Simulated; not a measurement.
# Cd4Sb6Cl2, PBE: a self-consistent calculation at fixed positions

Program: an electronic-structure code (development build), plane waves with its own PAW datasets. The cell is a known structure type with other elements put in, then strained and with its atoms displaced. It was generated, and needn't be a real material.

## Input

Lengths are in Å, energies in eV and positions fractional. Keys for the starting density, mixing and convergence are left out.

```yaml
crystal:
  lattice:
    - [4.408436, 4.73058, -0.170036]
    - [4.353953, -4.682253, 0.10882]
    - [1.613405, 0.238901, -7.915615]
  atoms:
    - { symbol: Cd, position: [0.126158, 0.855591, 0.005149] }
    - { symbol: Cd, position: [0.834384, 0.134779, 0.492854] }
    - { symbol: Cd, position: [0.659115, 0.353098, 0.917827] }
    - { symbol: Cd, position: [0.350055, 0.622849, 0.424832] }
    - { symbol: Sb, position: [0.152781, 0.061265, 0.679384] }
    - { symbol: Sb, position: [0.09037, 0.139006, 0.188155] }
    - { symbol: Sb, position: [0.036454, 0.447573, 0.965173] }
    - { symbol: Sb, position: [0.453562, 0.038766, 0.467521] }
    - { symbol: Sb, position: [0.418985, 0.322371, 0.221457] }
    - { symbol: Sb, position: [0.315995, 0.436287, 0.74237] }
    - { symbol: Cl, position: [0.595249, 0.893553, 0.019278] }
    - { symbol: Cl, position: [0.888136, 0.580222, 0.520344] }
kpoints:
  mp_grid: { grid: [3, 3, 3], shift: [0.0, 0.0, 0.0] }
magnetization:
  spin_polarized: false
scf:
  occupations: { method: fermi_dirac }
  lower_state_search: "off"
hamiltonian:
  pseudopotentials: { kind: paw }
  xc: pbe
total_charge: -1
basis:
  ecutwfc: 420
```

## Result

- Free energy: -74069.7784 eV per cell, -6172.4815 eV per atom (its zero depends on the PAW datasets)
- Energy extrapolated to zero smearing: -74069.7250 eV per cell
- Valence electrons: 185
- k-points at the start of the run: 14
- Spin: not polarised

Electrons near each atom are the smooth valence density's integral over a sphere (radii in Å: Cd 1.40, Sb 1.40, Cl 1.28). The spheres may overlap, only waves up to 11 Å⁻¹ are summed, and the values aren't ionic charges.

| Atom | Electrons |
|---|---|
| Cd 1 | 18.94 |
| Cd 2 | 18.88 |
| Cd 3 | 18.86 |
| Cd 4 | 18.85 |
| Sb 5 | 13.50 |
| Sb 6 | 13.61 |
| Sb 7 | 13.65 |
| Sb 8 | 13.60 |
| Sb 9 | 13.55 |
| Sb 10 | 13.56 |
| Cl 11 | 6.18 |
| Cl 12 | 6.18 |

Long-wave Fourier components of the smooth valence density, as its integral over the cell times exp(-iG·r), in electrons:

| h k l | d, Å | Re | Im |
|---|---|---|---|
| 0 0 1 | 7.894 | 0.67 | -0.55 |
| 0 1 0 | 6.337 | 1.73 | -33.3 |
| 1 0 0 | 6.332 | 3.06 | -31.9 |
| 1 0 1 | 5.479 | 12.8 | 7.32 |
| 0 1 1 | 5.239 | -12.9 | -9.20 |
| 1 -1 0 | 4.700 | 0.24 | -0.96 |
| 0 1 -1 | 4.690 | -16.1 | 9.38 |
| 1 0 -1 | 4.533 | 21.9 | -7.74 |
| 1 1 0 | 4.287 | 34.9 | 3.79 |
| 1 -1 1 | 4.147 | 10.1 | -38.9 |
| 1 1 1 | 4.143 | 1.02 | -1.76 |
| 0 0 2 | 3.947 | 41.9 | 12.2 |
| 1 -1 -1 | 3.938 | -6.33 | -31.0 |
| 1 0 2 | 3.682 | -1.31 | 4.47 |

This state isn't known to be the ground state.
